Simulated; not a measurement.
# SrGe2Au2, PBE: a self-consistent calculation at fixed positions

Program: an electronic-structure code (development build), plane waves with its own PAW datasets. The cell is strained, with displaced atoms. It was generated, and needn't be a real material.

## Input

Lengths are in Å, energies in eV and positions fractional. Keys for the starting density, mixing and convergence are left out.

```yaml
crystal:
  lattice:
    - [0.085694, 4.465929, 0.050521]
    - [4.459649, 0.085694, -0.037651]
    - [2.315874, 2.217842, -5.246254]
  atoms:
    - { symbol: Sr, position: [0.949764, 0.022105, 0.001535] }
    - { symbol: Ge, position: [0.382852, 0.32425, 0.241942] }
    - { symbol: Ge, position: [0.623664, 0.681144, 0.74641] }
    - { symbol: Au, position: [0.765121, 0.289444, 0.474059] }
    - { symbol: Au, position: [0.261376, 0.737925, 0.469639] }
kpoints:
  mp_grid: { grid: [4, 5, 4], shift: [0.0, 0.0, 0.0] }
magnetization:
  spin_polarized: false
scf:
  occupations: { method: cold, width: 0.0739 }
  lower_state_search: "off"
hamiltonian:
  pseudopotentials: { kind: paw }
  xc: pbe
basis:
  ecutwfc: 420
```

## Result

- Free energy: -38434.7699 eV per cell, -7686.9540 eV per atom (its zero depends on the PAW datasets)
- Energy extrapolated to zero smearing: -38434.7694 eV per cell
- Valence electrons: 76
- k-points at the start of the run: 42
- Spin: not polarised

Electrons near each atom are the smooth valence density's integral over a sphere (radii in Å: Sr 1.40, Ge 1.40, Au 1.40). The spheres may overlap, only waves up to 11 Å⁻¹ are summed, and the values aren't ionic charges.

| Atom | Electrons |
|---|---|
| Sr 1 | 8.07 |
| Ge 2 | 13.21 |
| Ge 3 | 13.00 |
| Au 4 | 18.01 |
| Au 5 | 17.99 |

Long-wave Fourier components of the smooth valence density, as its integral over the cell times exp(-iG·r), in electrons:

| h k l | d, Å | Re | Im |
|---|---|---|---|
| 0 0 1 | 5.251 | -23.9 | -5.72 |
| 1 0 0 | 4.141 | -10.0 | 2.30 |
| 0 1 1 | 4.128 | -9.12 | -0.89 |
| 0 1 0 | 4.077 | -8.20 | -0.30 |
| 1 0 1 | 4.074 | -10.4 | 1.57 |
| 1 1 1 | 3.216 | -0.44 | 0.64 |
| 1 -1 0 | 3.094 | -1.20 | 1.96 |
| 1 0 -1 | 2.785 | 16.4 | 0.61 |
| 0 1 2 | 2.776 | 7.65 | -1.32 |
| 1 1 0 | 2.748 | 19.4 | -2.64 |
| 1 1 2 | 2.738 | 30.7 | 4.71 |
| 0 1 -1 | 2.730 | 23.3 | -2.21 |
| 1 0 2 | 2.724 | 17.5 | 2.09 |
| 1 -1 -1 | 2.699 | 30.8 | -2.11 |

This state isn't known to be the ground state.
